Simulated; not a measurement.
# Ge2LaRh2, r2SCAN: a self-consistent calculation at fixed positions

Program: an electronic-structure code (development build), plane waves with its own PAW datasets. The cell is a known structure type with other elements put in, then strained and with its atoms displaced. It was generated, and needn't be a real material.

## Input

Lengths are in Å, energies in eV and positions fractional. Keys for the starting density, mixing and convergence are left out.

```yaml
crystal:
  lattice:
    - [0.016698, 4.258705, -0.00295]
    - [4.179016, 0.016698, 0.10175]
    - [1.969781, 2.141414, -5.27844]
  atoms:
    - { symbol: Ge, position: [0.372248, 0.431661, 0.218444] }
    - { symbol: Ge, position: [0.648976, 0.661207, 0.718858] }
    - { symbol: La, position: [0.984716, 0.957605, 0.047003] }
    - { symbol: Rh, position: [0.734621, 0.222573, 0.474525] }
    - { symbol: Rh, position: [0.269223, 0.772345, 0.527486] }
kpoints:
  mp_grid: { grid: [5, 5, 4], shift: [0.0, 0.5, 0.5] }
magnetization:
  spin_polarized: false
scf:
  occupations: { method: fermi_dirac }
  lower_state_search: "off"
hamiltonian:
  pseudopotentials: { kind: paw }
  xc: r2scan
basis:
  ecutwfc: 500
```

## Result

- Free energy: -27704.5753 eV per cell, -5540.9151 eV per atom (its zero depends on the PAW datasets)
- Energy extrapolated to zero smearing: -27704.5209 eV per cell
- Valence electrons: 73
- k-points at the start of the run: 50
- Spin: not polarised

Electrons near each atom are the smooth valence density's integral over a sphere (radii in Å: Ge 1.40, La 1.40, Rh 1.40). The spheres may overlap, only waves up to 11 Å⁻¹ are summed, and the values aren't ionic charges.

| Atom | Electrons |
|---|---|
| Ge 1 | 13.23 |
| Ge 2 | 13.51 |
| La 3 | 8.25 |
| Rh 4 | 16.48 |
| Rh 5 | 16.48 |

Long-wave Fourier components of the smooth valence density, as its integral over the cell times exp(-iG·r), in electrons:

| h k l | d, Å | Re | Im |
|---|---|---|---|
| 0 0 1 | 5.323 | -21.4 | -2.06 |
| 1 0 1 | 3.956 | -3.99 | -3.49 |
| 0 1 0 | 3.953 | -6.27 | 6.42 |
| 1 0 0 | 3.952 | -11.2 | 1.52 |
| 0 1 1 | 3.825 | -16.9 | 1.16 |
| 1 1 1 | 2.993 | 3.53 | -2.82 |
| 1 -1 0 | 2.970 | 1.08 | 4.27 |
| 0 1 -1 | 2.771 | 13.8 | -3.86 |
| 1 0 2 | 2.728 | 5.57 | 2.42 |
| 1 0 -1 | 2.724 | 15.4 | -2.37 |
| 0 0 2 | 2.662 | 3.93 | -8.97 |
| 1 1 0 | 2.647 | 21.0 | 1.31 |
| 0 1 2 | 2.642 | 25.2 | 0.45 |
| 1 -1 1 | 2.634 | 24.0 | -0.97 |

This state isn't known to be the ground state.
